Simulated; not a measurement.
# FeTi2Se4, PBE: a self-consistent calculation at fixed positions

Program: an electronic-structure code (development build), plane waves with its own PAW datasets. The cell is a known structure type with other elements put in, then strained and with its atoms displaced. It was generated, and needn't be a real material.

## Input

Lengths are in Å, energies in eV and positions fractional. Keys for the starting density, mixing and convergence are left out.

```yaml
crystal:
  lattice:
    - [0.010098, 3.616708, -0.011992]
    - [6.207444, 0.01749, 0.044797]
    - [-3.132752, 1.820483, -6.224158]
  atoms:
    - { symbol: Fe, position: [0.958226, 0.998592, 0.004729] }
    - { symbol: Ti, position: [0.291704, 0.747653, 0.507487] }
    - { symbol: Ti, position: [0.76923, 0.239231, 0.502447] }
    - { symbol: Se, position: [0.38302, 0.957006, 0.231841] }
    - { symbol: Se, position: [0.620133, 0.038418, 0.745493] }
    - { symbol: Se, position: [0.873369, 0.47738, 0.257058] }
    - { symbol: Se, position: [0.14728, 0.538066, 0.741489] }
kpoints:
  mp_grid: { grid: [5, 3, 3], shift: [0.0, 0.5, 0.0] }
magnetization:
  spin_polarized: false
scf:
  occupations: { method: fermi_dirac }
  lower_state_search: "off"
hamiltonian:
  pseudopotentials: { kind: paw }
  xc: pbe
basis:
  ecutwfc: 420
```

## Result

- Free energy: -31361.4949 eV per cell, -4480.2136 eV per atom (its zero depends on the PAW datasets)
- Energy extrapolated to zero smearing: -31361.3802 eV per cell
- Valence electrons: 104
- k-points at the start of the run: 23
- Spin: not polarised

Electrons near each atom are the smooth valence density's integral over a sphere (radii in Å: Fe 1.40, Ti 1.40, Se 1.40). The spheres may overlap, only waves up to 11 Å⁻¹ are summed, and the values aren't ionic charges.

| Atom | Electrons |
|---|---|
| Fe 1 | 15.52 |
| Ti 2 | 11.02 |
| Ti 3 | 10.92 |
| Se 4 | 15.14 |
| Se 5 | 15.19 |
| Se 6 | 15.08 |
| Se 7 | 15.13 |

Long-wave Fourier components of the smooth valence density, as its integral over the cell times exp(-iG·r), in electrons:

| h k l | d, Å | Re | Im |
|---|---|---|---|
| 0 0 1 | 6.195 | -6.31 | 0.28 |
| 0 1 -1 | 5.578 | 14.8 | 0.51 |
| 0 1 0 | 5.521 | 14.3 | 1.88 |
| 1 0 1 | 3.478 | 13.8 | 0.49 |
| 1 0 0 | 3.466 | 8.71 | 2.60 |
| 0 1 -2 | 3.459 | 11.6 | 2.55 |
| 0 1 1 | 3.418 | 15.1 | 0.48 |
| 1 1 0 | 3.133 | 2.94 | 2.11 |
| 1 -1 1 | 3.117 | 1.52 | -1.74 |
| 0 2 -1 | 3.103 | 7.20 | 3.65 |
| 0 0 2 | 3.098 | -17.6 | -5.01 |
| 1 -1 2 | 2.798 | 32.4 | 8.11 |
| 1 1 -1 | 2.796 | 32.2 | 1.62 |
| 1 1 1 | 2.795 | -37.9 | 5.68 |

This state isn't known to be the ground state.
